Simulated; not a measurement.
# SnAs2S6Ge2, r2SCAN: a self-consistent calculation at fixed positions

Program: an electronic-structure code (development build), plane waves with its own PAW datasets. The cell is a known structure type with other elements put in, at an estimated volume. It was generated, and needn't be a real material.

## Input

Lengths are in Å, energies in eV and positions fractional. Keys for the starting density, mixing and convergence are left out.

```yaml
crystal:
  lattice:
    - [3.1586, 5.470853, 0.0]
    - [-3.1586, 5.470853, 0.0]
    - [0.0, 0.0, 6.775213]
  atoms:
    - { symbol: Sn, position: [0.0, 0.0, 0.0] }
    - { symbol: As, position: [0.3333, 0.3334, 0.0665] }
    - { symbol: As, position: [0.6667, 0.6666, 0.9335] }
    - { symbol: S, position: [0.1163, 0.2205, 0.2262] }
    - { symbol: S, position: [0.6632, 0.1163, 0.2262] }
    - { symbol: S, position: [0.2205, 0.6632, 0.2262] }
    - { symbol: S, position: [0.8837, 0.7795, 0.7738] }
    - { symbol: S, position: [0.3368, 0.8837, 0.7738] }
    - { symbol: S, position: [0.7795, 0.3368, 0.7738] }
    - { symbol: Ge, position: [0.3333, 0.3334, 0.6033] }
    - { symbol: Ge, position: [0.6667, 0.6666, 0.3967] }
kpoints:
  mp_grid: { grid: [4, 4, 3], shift: [0.0, 0.0, 0.5] }
magnetization:
  spin_polarized: false
scf:
  occupations: { method: fermi_dirac }
  lower_state_search: "off"
hamiltonian:
  pseudopotentials: { kind: paw }
  xc: r2scan
basis:
  ecutwfc: 500
```

## Result

- Free energy: -29805.4869 eV per cell, -2709.5897 eV per atom (its zero depends on the PAW datasets)
- Energy extrapolated to zero smearing: -29805.3901 eV per cell
- Valence electrons: 108
- k-points at the start of the run: 26
- Spin: not polarised

Electrons near each atom are the smooth valence density's integral over a sphere (radii in Å: Sn 1.40, As 1.40, S 1.32, Ge 1.40). The spheres may overlap, only waves up to 11 Å⁻¹ are summed, and the values aren't ionic charges.

| Atom | Electrons |
|---|---|
| Sn 1 | 12.67 |
| As 2 | 14.62 |
| As 3 | 14.62 |
| S 4 | 5.53 |
| S 5 | 5.53 |
| S 6 | 5.53 |
| S 7 | 5.53 |
| S 8 | 5.53 |
| S 9 | 5.53 |
| Ge 10 | 12.26 |
| Ge 11 | 12.26 |

Long-wave Fourier components of the smooth valence density, as its integral over the cell times exp(-iG·r), in electrons:

| h k l | d, Å | Re | Im |
|---|---|---|---|
| 0 0 1 | 6.775 | 21.3 | 0.00 |
| 0 1 0 | 5.471 | -9.80 | 0.00 |
| 1 0 0 | 5.471 | -9.77 | 0.00 |
| 1 1 0 | 5.471 | -9.77 | 0.00 |
| 0 1 1 | 4.256 | 5.95 | 0.00 |
| 0 1 -1 | 4.256 | 11.6 | 0.00 |
| 1 0 1 | 4.256 | 5.95 | 0.00 |
| 1 0 -1 | 4.256 | 11.6 | 0.00 |
| 1 1 1 | 4.256 | 11.6 | 0.00 |
| 1 1 -1 | 4.256 | 5.95 | 0.00 |
| 0 0 2 | 3.388 | 10.7 | 0.00 |
| 1 -1 0 | 3.159 | 42.3 | 0.00 |
| 1 2 0 | 3.159 | 42.3 | 0.00 |
| 2 1 0 | 3.159 | 42.3 | 0.00 |

This state isn't known to be the ground state.
